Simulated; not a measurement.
# Pb2V2O6, r2SCAN: a self-consistent calculation at fixed positions

Program: an electronic-structure code (development build), plane waves with its own PAW datasets. The cell is a known structure type with other elements put in, at an estimated volume. It was generated, and needn't be a real material.

## Input

Lengths are in Å, energies in eV and positions fractional. Keys for the starting density, mixing and convergence are left out.

```yaml
crystal:
  lattice:
    - [3.88015651, 0.0, 0.0]
    - [0.0, 7.76031303, 0.0]
    - [0.0, 0.0, 3.97520524]
  atoms:
    - { symbol: Pb, position: [0.0, 0.0, 0.0] }
    - { symbol: Pb, position: [0.0, 0.5, 0.0] }
    - { symbol: V, position: [0.5, 0.25, 0.525] }
    - { symbol: V, position: [0.5, 0.75, 0.525] }
    - { symbol: O, position: [0.5, 0.25, 0.072] }
    - { symbol: O, position: [0.5, 0.75, 0.072] }
    - { symbol: O, position: [0.5, 0.0, 0.572] }
    - { symbol: O, position: [0.5, 0.5, 0.572] }
    - { symbol: O, position: [0.0, 0.25, 0.572] }
    - { symbol: O, position: [0.0, 0.75, 0.572] }
kpoints:
  mp_grid: { grid: [5, 3, 5], shift: [0.5, 0.0, 0.0] }
magnetization:
  spin_polarized: true
scf:
  occupations: { method: fermi_dirac }
hamiltonian:
  pseudopotentials: { kind: paw }
  xc: r2scan
basis:
  ecutwfc: 500
```

## Result

- Free energy: -33092.5431 eV per cell, -3309.2543 eV per atom (its zero depends on the PAW datasets)
- Energy extrapolated to zero smearing: -33092.4736 eV per cell
- Valence electrons: 90
- k-points at the start of the run: 18
- Spin: collinear
- Total spin moment of the cell: about 2.0 μB

Electrons near each atom are the smooth valence density's integral over a sphere (radii in Å: Pb 1.40, V 1.40, O 0.95). The spheres may overlap, only waves up to 11 Å⁻¹ are summed, and the values aren't ionic charges. The spin moments are the program's own, from other spheres that don't overlap.

| Atom | Electrons | Spin moment, μB |
|---|---|---|
| Pb 1 | 11.81 | -0.01 |
| Pb 2 | 11.81 | -0.01 |
| V 3 | 13.26 | 0.81 |
| V 4 | 13.26 | 0.81 |
| O 5 | 5.72 | -0.04 |
| O 6 | 5.72 | -0.04 |
| O 7 | 5.73 | -0.03 |
| O 8 | 5.73 | -0.03 |
| O 9 | 5.73 | -0.03 |
| O 10 | 5.73 | -0.03 |

Long-wave Fourier components of the smooth valence density, as its integral over the cell times exp(-iG·r), in electrons:

| h k l | d, Å | Re | Im |
|---|---|---|---|
| 0 0 1 | 3.975 | -9.59 | 7.41 |
| 0 2 0 | 3.880 | -10.7 | 0.00 |
| 1 0 0 | 3.880 | -10.7 | 0.00 |
| 0 2 1 | 2.777 | 21.3 | 1.32 |
| 0 2 -1 | 2.777 | 21.3 | -1.32 |
| 1 0 1 | 2.777 | 21.3 | 1.32 |
| 1 0 -1 | 2.777 | 21.3 | -1.32 |
| 1 2 0 | 2.744 | 20.3 | 0.00 |
| 1 -2 0 | 2.744 | 20.3 | 0.00 |
| 1 2 1 | 2.258 | 16.9 | -7.38 |
| 1 2 -1 | 2.258 | 16.9 | 7.38 |
| 1 -2 1 | 2.258 | 16.9 | -7.38 |
| 1 -2 -1 | 2.258 | 16.9 | 7.38 |
| 0 0 2 | 1.988 | 30.4 | -17.8 |

This state isn't known to be the ground state.
